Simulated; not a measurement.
# Si2Y, PBE: a self-consistent calculation at fixed positions

Program: an electronic-structure code (development build), plane waves with its own PAW datasets. The cell is a known structure type with other elements put in, at an estimated volume. It was generated, and needn't be a real material.

## Input

Lengths are in Å, energies in eV and positions fractional. Keys for the starting density, mixing and convergence are left out.

```yaml
crystal:
  lattice:
    - [0.0, 3.456583, 0.0]
    - [3.456583, 0.0, 0.0]
    - [1.728292, 1.728292, -4.264507]
  atoms:
    - { symbol: Si, position: [0.3333, 0.3333, 0.3334] }
    - { symbol: Si, position: [0.6667, 0.6667, 0.6666] }
    - { symbol: "Y", position: [0.0, 0.0, 0.0] }
kpoints:
  mp_grid: { grid: [6, 6, 4], shift: [0.0, 0.0, 0.5] }
magnetization:
  spin_polarized: false
scf:
  occupations: { method: fermi_dirac, width: 0.0354 }
  lower_state_search: "off"
hamiltonian:
  pseudopotentials: { kind: paw }
  xc: pbe
basis:
  ecutwfc: 420
```

## Result

- Free energy: -5119.8151 eV per cell, -1706.6050 eV per atom (its zero depends on the PAW datasets)
- Energy extrapolated to zero smearing: -5119.8074 eV per cell
- Valence electrons: 19
- k-points at the start of the run: 42
- Spin: not polarised

Electrons near each atom are the smooth valence density's integral over a sphere (radii in Å: Si 1.40, Y 1.40). The spheres may overlap, only waves up to 11 Å⁻¹ are summed, and the values aren't ionic charges.

| Atom | Electrons |
|---|---|
| Si 1 | 3.37 |
| Si 2 | 3.37 |
| Y 3 | 9.31 |

Long-wave Fourier components of the smooth valence density, as its integral over the cell times exp(-iG·r), in electrons:

| h k l | d, Å | Re | Im |
|---|---|---|---|
| 0 0 1 | 4.264 | 5.21 | 0.00 |
| 0 1 1 | 3.204 | 4.43 | 0.00 |
| 1 0 0 | 3.204 | 4.44 | 0.00 |
| 0 1 0 | 3.204 | 4.44 | 0.00 |
| 1 0 1 | 3.204 | 4.43 | 0.00 |
| 1 1 1 | 2.444 | 4.92 | 0.00 |
| 1 -1 0 | 2.444 | 4.93 | 0.00 |
| 0 1 2 | 2.196 | 3.73 | 0.00 |
| 0 1 -1 | 2.196 | 3.73 | 0.00 |
| 1 0 2 | 2.196 | 3.73 | 0.00 |
| 1 0 -1 | 2.196 | 3.73 | 0.00 |
| 0 0 2 | 2.132 | 3.04 | 0.00 |
| 1 1 0 | 2.121 | 3.10 | 0.00 |
| 1 1 2 | 2.121 | 3.11 | 0.00 |

This state isn't known to be the ground state.
